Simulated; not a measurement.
# NdH2, PBE: a self-consistent calculation at fixed positions

Program: an electronic-structure code (development build), plane waves with its own PAW datasets. The cell matches entry 1538928 of the Crystallography Open Database, at 1.014 times its volume per atom.

## Input

Lengths are in Å, energies in eV and positions fractional. Keys for the starting density, mixing and convergence are left out.

```yaml
crystal:
  lattice:
    - [0.0, 2.738772, 2.738772]
    - [2.738772, 0.0, 2.738772]
    - [2.738772, 2.738772, 0.0]
  atoms:
    - { symbol: Nd, position: [0.0, 0.0, 0.0] }
    - { symbol: H, position: [0.25, 0.25, 0.25] }
    - { symbol: H, position: [0.75, 0.75, 0.75] }
kpoints:
  mp_grid: { grid: [6, 6, 6], shift: [0.0, 0.0, 0.0] }
magnetization:
  spin_polarized: false
scf:
  occupations: { method: fermi_dirac }
  lower_state_search: "off"
hamiltonian:
  pseudopotentials: { kind: paw }
  xc: pbe
basis:
  ecutwfc: 420
```

## Result

- Free energy: -7362.8891 eV per cell, -2454.2964 eV per atom (its zero depends on the PAW datasets)
- Energy extrapolated to zero smearing: -7362.5934 eV per cell
- Valence electrons: 16
- k-points at the start of the run: 16
- Spin: not polarised

Electrons near each atom are the smooth valence density's integral over a sphere (radii in Å: Nd 1.40, H 0.66). The spheres may overlap, only waves up to 11 Å⁻¹ are summed, and the values aren't ionic charges.

| Atom | Electrons |
|---|---|
| Nd 1 | 11.48 |
| H 2 | 0.67 |
| H 3 | 0.67 |

Long-wave Fourier components of the smooth valence density, as its integral over the cell times exp(-iG·r), in electrons:

| h k l | d, Å | Re | Im |
|---|---|---|---|
| 0 1 0 | 3.163 | 6.93 | 0.00 |
| 1 0 0 | 3.163 | 6.93 | 0.00 |
| 0 0 1 | 3.163 | 6.93 | 0.00 |
| 1 1 1 | 3.163 | 6.93 | 0.00 |
| 0 1 1 | 2.739 | 4.41 | 0.00 |
| 1 0 1 | 2.739 | 4.41 | 0.00 |
| 1 1 0 | 2.739 | 4.41 | 0.00 |
| 1 -1 0 | 1.937 | 3.86 | 0.00 |
| 0 1 -1 | 1.937 | 3.86 | 0.00 |
| 1 0 -1 | 1.937 | 3.86 | 0.00 |
| 1 2 1 | 1.937 | 3.86 | 0.00 |
| 2 1 1 | 1.937 | 3.86 | 0.00 |
| 1 1 2 | 1.937 | 3.86 | 0.00 |
| 0 2 1 | 1.651 | 1.69 | 0.00 |

This state isn't known to be the ground state.
